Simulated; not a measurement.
# LuBi2O4Br, PBE: a self-consistent calculation at fixed positions

Program: an electronic-structure code (development build), plane waves with its own PAW datasets. The cell matches entry 1526531 of the Crystallography Open Database, at 0.977 times its volume per atom.

## Input

Lengths are in Å, energies in eV and positions fractional. Keys for the starting density, mixing and convergence are left out.

```yaml
crystal:
  lattice:
    - [3.811275, 0.0, 0.0]
    - [0.0, 3.811275, 0.0]
    - [0.0, 0.0, 9.049893]
  atoms:
    - { symbol: Lu, position: [0.0, 0.0, 0.0] }
    - { symbol: Bi, position: [0.5, 0.5, 0.7293] }
    - { symbol: Bi, position: [0.5, 0.5, 0.2707] }
    - { symbol: O, position: [0.5, 0.0, 0.854] }
    - { symbol: O, position: [0.0, 0.5, 0.854] }
    - { symbol: O, position: [0.5, 0.0, 0.146] }
    - { symbol: O, position: [0.0, 0.5, 0.146] }
    - { symbol: Br, position: [0.0, 0.0, 0.5] }
kpoints:
  mp_grid: { grid: [5, 5, 2], shift: [0.0, 0.0, 0.5] }
magnetization:
  spin_polarized: false
scf:
  occupations: { method: fermi_dirac }
  lower_state_search: "off"
hamiltonian:
  pseudopotentials: { kind: paw }
  xc: pbe
basis:
  ecutwfc: 420
```

## Result

- Free energy: -44583.9307 eV per cell, -5572.9913 eV per atom (its zero depends on the PAW datasets)
- Energy extrapolated to zero smearing: -44583.9306 eV per cell
- Valence electrons: 86
- k-points at the start of the run: 6
- Spin: not polarised

Electrons near each atom are the smooth valence density's integral over a sphere (radii in Å: Lu 1.40, Bi 1.40, O 0.95, Br 1.40). The spheres may overlap, only waves up to 11 Å⁻¹ are summed, and the values aren't ionic charges.

| Atom | Electrons |
|---|---|
| Lu 1 | 23.03 |
| Bi 2 | 12.79 |
| Bi 3 | 12.79 |
| O 4 | 5.73 |
| O 5 | 5.73 |
| O 6 | 5.73 |
| O 7 | 5.73 |
| Br 8 | 6.09 |

Long-wave Fourier components of the smooth valence density, as its integral over the cell times exp(-iG·r), in electrons:

| h k l | d, Å | Re | Im |
|---|---|---|---|
| 0 0 1 | 9.050 | 28.0 | 0.00 |
| 0 0 2 | 4.525 | -1.04 | 0.00 |
| 0 1 0 | 3.811 | 4.20 | 0.00 |
| 1 0 0 | 3.811 | 4.20 | 0.00 |
| 0 1 1 | 3.513 | 17.5 | 0.00 |
| 0 1 -1 | 3.513 | 17.5 | 0.00 |
| 1 0 1 | 3.513 | 17.5 | 0.00 |
| 1 0 -1 | 3.513 | 17.5 | 0.00 |
| 0 0 3 | 3.017 | 3.61 | 0.00 |
| 0 1 2 | 2.915 | 34.4 | 0.00 |
| 0 1 -2 | 2.915 | 34.4 | 0.00 |
| 1 0 2 | 2.915 | 34.4 | 0.00 |
| 1 0 -2 | 2.915 | 34.4 | 0.00 |
| 1 1 0 | 2.695 | 15.5 | 0.00 |

This state isn't known to be the ground state.
